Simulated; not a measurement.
# S8Mo4Tl2Ta2, a composed functional: a self-consistent calculation at fixed positions

Program: an electronic-structure code (development build), plane waves with its own PAW datasets. The cell is a known structure type with other elements put in, at an estimated volume. It was generated, and needn't be a real material.

## Input

Lengths are in Å, energies in eV and positions fractional. Keys for the starting density, mixing and convergence are left out.

```yaml
crystal:
  lattice:
    - [5.602659, 0.0, 0.0]
    - [2.80133, -9.176472, 0.0]
    - [0.0, 0.0, -7.493544]
  atoms:
    - { symbol: S, position: [0.862, 0.78, 0.0018] }
    - { symbol: S, position: [0.862, 0.78, 0.4982] }
    - { symbol: S, position: [0.642, 0.22, 0.9982] }
    - { symbol: S, position: [0.642, 0.22, 0.5018] }
    - { symbol: S, position: [0.458, 0.588, 0.75] }
    - { symbol: S, position: [0.046, 0.412, 0.25] }
    - { symbol: S, position: [0.269, 0.992, 0.75] }
    - { symbol: S, position: [0.261, 0.008, 0.25] }
    - { symbol: Mo, position: [0.1096, 0.7828, 0.75] }
    - { symbol: Mo, position: [0.8924, 0.2172, 0.25] }
    - { symbol: Mo, position: [0.534, 0.0, 0.0] }
    - { symbol: Mo, position: [0.534, 0.0, 0.5] }
    - { symbol: Tl, position: [0.0762, 0.3636, 0.75] }
    - { symbol: Tl, position: [0.4398, 0.6364, 0.25] }
    - { symbol: Ta, position: [0.6124, 0.7732, 0.75] }
    - { symbol: Ta, position: [0.3856, 0.2268, 0.25] }
kpoints:
  mp_grid: { grid: [4, 2, 3], shift: [0.5, 0.0, 0.5] }
magnetization:
  spin_polarized: false
scf:
  occupations: { method: fermi_dirac, width: 0.0427 }
  lower_state_search: "off"
hamiltonian:
  pseudopotentials: { kind: paw }
  xc: { exchange: { rpw86: 0.23, slater: 0.77 }, correlation: pbe }
basis:
  ecutwfc: 420
```

## Result

- Free energy: -68016.4142 eV per cell, -4251.0259 eV per atom (its zero depends on the PAW datasets)
- Energy extrapolated to zero smearing: -68016.3790 eV per cell
- Valence electrons: 156
- k-points at the start of the run: 8
- Spin: not polarised

Electrons near each atom are the smooth valence density's integral over a sphere (radii in Å: S 1.32, Mo 1.40, Tl 1.40, Ta 1.40). The spheres may overlap, only waves up to 11 Å⁻¹ are summed, and the values aren't ionic charges.

| Atom | Electrons |
|---|---|
| S 1 | 5.54 |
| S 2 | 5.54 |
| S 3 | 5.54 |
| S 4 | 5.54 |
| S 5 | 5.57 |
| S 6 | 5.57 |
| S 7 | 5.59 |
| S 8 | 5.59 |
| Mo 9 | 12.93 |
| Mo 10 | 12.93 |
| Mo 11 | 12.82 |
| Mo 12 | 12.82 |
| Tl 13 | 11.07 |
| Tl 14 | 11.07 |
| Ta 15 | 11.83 |
| Ta 16 | 11.83 |

Long-wave Fourier components of the smooth valence density, as its integral over the cell times exp(-iG·r), in electrons:

| h k l | d, Å | Re | Im |
|---|---|---|---|
| 0 1 0 | 9.177 | 24.9 | 0.00 |
| 0 1 1 | 5.804 | -33.1 | 0.00 |
| 0 1 -1 | 5.804 | 33.1 | 0.00 |
| 1 0 0 | 5.359 | -21.2 | -1.37 |
| 1 1 0 | 5.359 | -21.2 | -1.36 |
| 0 2 0 | 4.588 | -22.6 | 0.00 |
| 1 0 1 | 4.359 | 1.76 | 8.54 |
| 1 0 -1 | 4.359 | -1.76 | -8.54 |
| 1 1 1 | 4.359 | -1.76 | -8.54 |
| 1 1 -1 | 4.359 | 1.76 | 8.54 |
| 1 -1 0 | 4.132 | -19.0 | 12.1 |
| 1 2 0 | 4.132 | -19.0 | 12.1 |
| 0 2 1 | 3.913 | -23.9 | 0.00 |
| 0 2 -1 | 3.913 | 23.9 | 0.00 |

This state isn't known to be the ground state.
